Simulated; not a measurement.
# Re2I6, HSE06: a self-consistent calculation at fixed positions

Program: an electronic-structure code (development build), plane waves with its own PAW datasets. The cell is a known structure type with other elements put in, then strained and with its atoms displaced. It was generated, and needn't be a real material.

## Input

Lengths are in Å, energies in eV and positions fractional. Keys for the starting density, mixing and convergence are left out.

```yaml
crystal:
  lattice:
    - [3.769701, 5.90512, 0.054542]
    - [3.710475, -5.868095, -0.071162]
    - [5.088737, -0.052139, -6.832353]
  atoms:
    - { symbol: Re, position: [0.14133, 0.877956, 0.993577] }
    - { symbol: Re, position: [0.853366, 0.157973, 0.996915] }
    - { symbol: I, position: [0.697159, 0.355832, 0.764886] }
    - { symbol: I, position: [0.634125, 0.315688, 0.240365] }
    - { symbol: I, position: [0.353824, 0.663117, 0.231464] }
    - { symbol: I, position: [0.331924, 0.665682, 0.788628] }
    - { symbol: I, position: [0.016431, 0.016465, 0.727123] }
    - { symbol: I, position: [0.974702, 0.973058, 0.273173] }
kpoints:
  mp_grid: { grid: [2, 2, 2], shift: [0, 0, 0] }
magnetization:
  spin_polarized: false
scf:
  occupations: { method: fermi_dirac }
hamiltonian:
  pseudopotentials: { kind: paw }
  xc: hse06
basis:
  ecutwfc: 420
```

## Result

The hybrid ran on the mesh above. Its free energy and density were then corrected to a 4×4×3 mesh, by adding the change that a PBE run showed between the two meshes.

- Free energy: -66839.2346 eV per cell, -8354.9043 eV per atom (its zero depends on the PAW datasets)
- Valence electrons: 132
- k-points at the start of the run: 8
- Spin: not polarised

Electrons near each atom are the smooth valence density's integral over a sphere (radii in Å: Re 1.40, I 1.40). The spheres may overlap, only waves up to 11 Å⁻¹ are summed, and the values aren't ionic charges.

| Atom | Electrons |
|---|---|
| Re 1 | 13.09 |
| Re 2 | 13.11 |
| I 3 | 15.05 |
| I 4 | 15.02 |
| I 5 | 15.02 |
| I 6 | 15.03 |
| I 7 | 15.04 |
| I 8 | 15.05 |

Long-wave Fourier components of the smooth valence density, as its integral over the cell times exp(-iG·r), in electrons:

| h k l | d, Å | Re | Im |
|---|---|---|---|
| 0 0 1 | 6.820 | 29.7 | 0.36 |
| 1 0 1 | 6.063 | 9.58 | 5.13 |
| 0 1 1 | 6.051 | 10.0 | -1.48 |
| 1 -1 0 | 5.885 | -2.90 | -0.14 |
| 1 0 0 | 5.383 | 13.2 | 1.40 |
| 0 1 0 | 5.292 | 14.1 | -0.63 |
| 1 -1 -1 | 4.505 | -11.7 | 5.21 |
| 1 -1 1 | 4.408 | -10.9 | -1.54 |
| 0 1 2 | 4.019 | 10.6 | -2.61 |
| 1 0 2 | 3.987 | 15.2 | -2.03 |
| 1 1 1 | 3.667 | 34.3 | -1.66 |
| 1 1 2 | 3.532 | -45.7 | 2.59 |
| 1 0 -1 | 3.434 | 3.83 | -7.41 |
| 2 -1 1 | 3.433 | -8.28 | -2.97 |

This state isn't known to be the ground state.
